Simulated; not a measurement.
# Pt5Zn2Cd, a composed functional: a self-consistent calculation at fixed positions

Program: an electronic-structure code (development build), plane waves with its own PAW datasets. The cell is a crystal's, with a point defect. It was generated, and needn't be a real material.

## Input

Lengths are in Å, energies in eV and positions fractional. Keys for the starting density, mixing and convergence are left out.

```yaml
crystal:
  lattice:
    - [5.572754, -0.021095, -0.001997]
    - [-0.010548, 2.782624, 0.005046]
    - [2.783884, 0.002049, 6.958785]
  atoms:
    - { symbol: Pt, position: [0.150803, 0.438808, 0.214407] }
    - { symbol: Pt, position: [0.647212, 0.492001, 0.2408] }
    - { symbol: Pt, position: [0.342665, 0.521787, 0.772474] }
    - { symbol: Pt, position: [0.894909, 0.533927, 0.752652] }
    - { symbol: Zn, position: [0.020481, 0.938767, 0.002056] }
    - { symbol: Zn, position: [0.475402, 0.996562, 0.004438] }
    - { symbol: Cd, position: [0.28382, 0.977863, 0.474963] }
    - { symbol: Pt, position: [0.733416, 0.96358, 0.514129] }
kpoints:
  mp_grid: { grid: [4, 6, 3], shift: [0.0, 0.0, 0.5] }
magnetization:
  spin_polarized: false
scf:
  occupations: { method: fermi_dirac }
  lower_state_search: "off"
hamiltonian:
  pseudopotentials: { kind: paw }
  xc:
    exchange: { pbe: { weight: 1.0, kappa: 0.876, mu: 0.1393 } }
    correlation: lda
basis:
  ecutwfc: 420
```

## Result

- Free energy: -77308.0440 eV per cell, -9663.5055 eV per atom (its zero depends on the PAW datasets)
- Energy extrapolated to zero smearing: -77307.9813 eV per cell
- Valence electrons: 134
- k-points at the start of the run: 38
- Spin: not polarised

Electrons near each atom are the smooth valence density's integral over a sphere (radii in Å: Pt 1.40, Zn 1.40, Cd 1.40). The spheres may overlap, only waves up to 11 Å⁻¹ are summed, and the values aren't ionic charges.

| Atom | Electrons |
|---|---|
| Pt 1 | 17.46 |
| Pt 2 | 17.39 |
| Pt 3 | 17.48 |
| Pt 4 | 17.29 |
| Zn 5 | 12.30 |
| Zn 6 | 12.04 |
| Cd 7 | 19.39 |
| Pt 8 | 17.30 |

Long-wave Fourier components of the smooth valence density, as its integral over the cell times exp(-iG·r), in electrons:

| h k l | d, Å | Re | Im |
|---|---|---|---|
| 0 0 1 | 6.960 | -5.07 | -1.62 |
| 1 0 0 | 5.175 | -1.81 | -8.36 |
| 1 0 1 | 5.172 | 4.91 | -0.10 |
| 1 0 -1 | 3.567 | 5.53 | -7.65 |
| 1 0 2 | 3.564 | -0.59 | -6.97 |
| 0 0 2 | 3.480 | -3.09 | -1.27 |
| 2 0 1 | 2.786 | -1.62 | 1.19 |
| 0 1 0 | 2.783 | -1.32 | 6.53 |
| 2 0 0 | 2.587 | -12.2 | 3.22 |
| 0 1 1 | 2.587 | -16.9 | -3.17 |
| 2 0 2 | 2.586 | -7.46 | 1.07 |
| 0 1 -1 | 2.580 | -2.83 | 0.62 |
| 1 0 -2 | 2.491 | -9.45 | 0.06 |
| 1 0 3 | 2.490 | -7.84 | 2.96 |

This state isn't known to be the ground state.
